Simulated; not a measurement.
# Lu6Ru6, a composed functional: a self-consistent calculation at fixed positions

Program: an electronic-structure code (development build), plane waves with its own PAW datasets. The cell is a known structure type with other elements put in, at an estimated volume. It was generated, and needn't be a real material.

## Input

Lengths are in Å, energies in eV and positions fractional. Keys for the starting density, mixing and convergence are left out.

```yaml
crystal:
  lattice:
    - [14.80488, 0.0, 0.0]
    - [0.0, 3.066965, 0.0]
    - [0.0, 0.0, 5.205171]
  atoms:
    - { symbol: Lu, position: [0.25, 0.0, 0.04] }
    - { symbol: Lu, position: [0.75, 0.0, 0.96] }
    - { symbol: Lu, position: [0.917, 0.0, 0.32] }
    - { symbol: Lu, position: [0.583, 0.0, 0.32] }
    - { symbol: Lu, position: [0.417, 0.0, 0.68] }
    - { symbol: Lu, position: [0.083, 0.0, 0.68] }
    - { symbol: Ru, position: [0.917, 0.5, 0.82] }
    - { symbol: Ru, position: [0.583, 0.5, 0.82] }
    - { symbol: Ru, position: [0.417, 0.5, 0.18] }
    - { symbol: Ru, position: [0.083, 0.5, 0.18] }
    - { symbol: Ru, position: [0.25, 0.5, 0.54] }
    - { symbol: Ru, position: [0.75, 0.5, 0.46] }
kpoints:
  mp_grid: { grid: [2, 6, 4], shift: [0.5, 0.5, 0.0] }
magnetization:
  spin_polarized: false
scf:
  occupations: { method: fermi_dirac }
  lower_state_search: "off"
hamiltonian:
  pseudopotentials: { kind: paw }
  xc: { exchange: { rpw86: 0.59, pbe: 0.41 }, correlation: pbe }
basis:
  ecutwfc: 420
```

## Result

- Free energy: -124068.2750 eV per cell, -10339.0229 eV per atom (its zero depends on the PAW datasets)
- Energy extrapolated to zero smearing: -124068.0650 eV per cell
- Valence electrons: 246
- k-points at the start of the run: 9
- Spin: not polarised

Electrons near each atom are the smooth valence density's integral over a sphere (radii in Å: Lu 1.40, Ru 1.40). The spheres may overlap, only waves up to 11 Å⁻¹ are summed, and the values aren't ionic charges.

| Atom | Electrons |
|---|---|
| Lu 1 | 23.05 |
| Lu 2 | 23.05 |
| Lu 3 | 23.05 |
| Lu 4 | 23.05 |
| Lu 5 | 23.05 |
| Lu 6 | 23.05 |
| Ru 7 | 15.01 |
| Ru 8 | 15.01 |
| Ru 9 | 15.01 |
| Ru 10 | 15.01 |
| Ru 11 | 15.02 |
| Ru 12 | 15.02 |

Long-wave Fourier components of the smooth valence density, as the integral over the cell of the density times exp(-iG·r), in electrons:

| h k l | d, Å | Re | Im |
|---|---|---|---|
| 2 0 0 | 7.402 | 0.56 | 0.00 |
| 0 0 1 | 5.205 | 1.92 | 0.00 |
| 1 0 1 | 4.910 | 10.6 | 0.00 |
| 1 0 -1 | 4.910 | -10.6 | 0.00 |
| 2 0 1 | 4.258 | -22.1 | 0.00 |
| 2 0 -1 | 4.258 | -22.1 | 0.00 |
| 4 0 0 | 3.701 | 0.91 | 0.00 |
| 3 0 1 | 3.581 | 31.7 | 0.00 |
| 3 0 -1 | 3.581 | -31.7 | 0.00 |
| 0 1 0 | 3.067 | 45.1 | 0.00 |
| 4 0 1 | 3.016 | 20.9 | 0.00 |
| 4 0 -1 | 3.016 | 20.9 | 0.00 |
| 2 1 0 | 2.833 | 0.12 | 0.00 |
| 2 -1 0 | 2.833 | 0.12 | 0.00 |

This state isn't known to be the ground state.
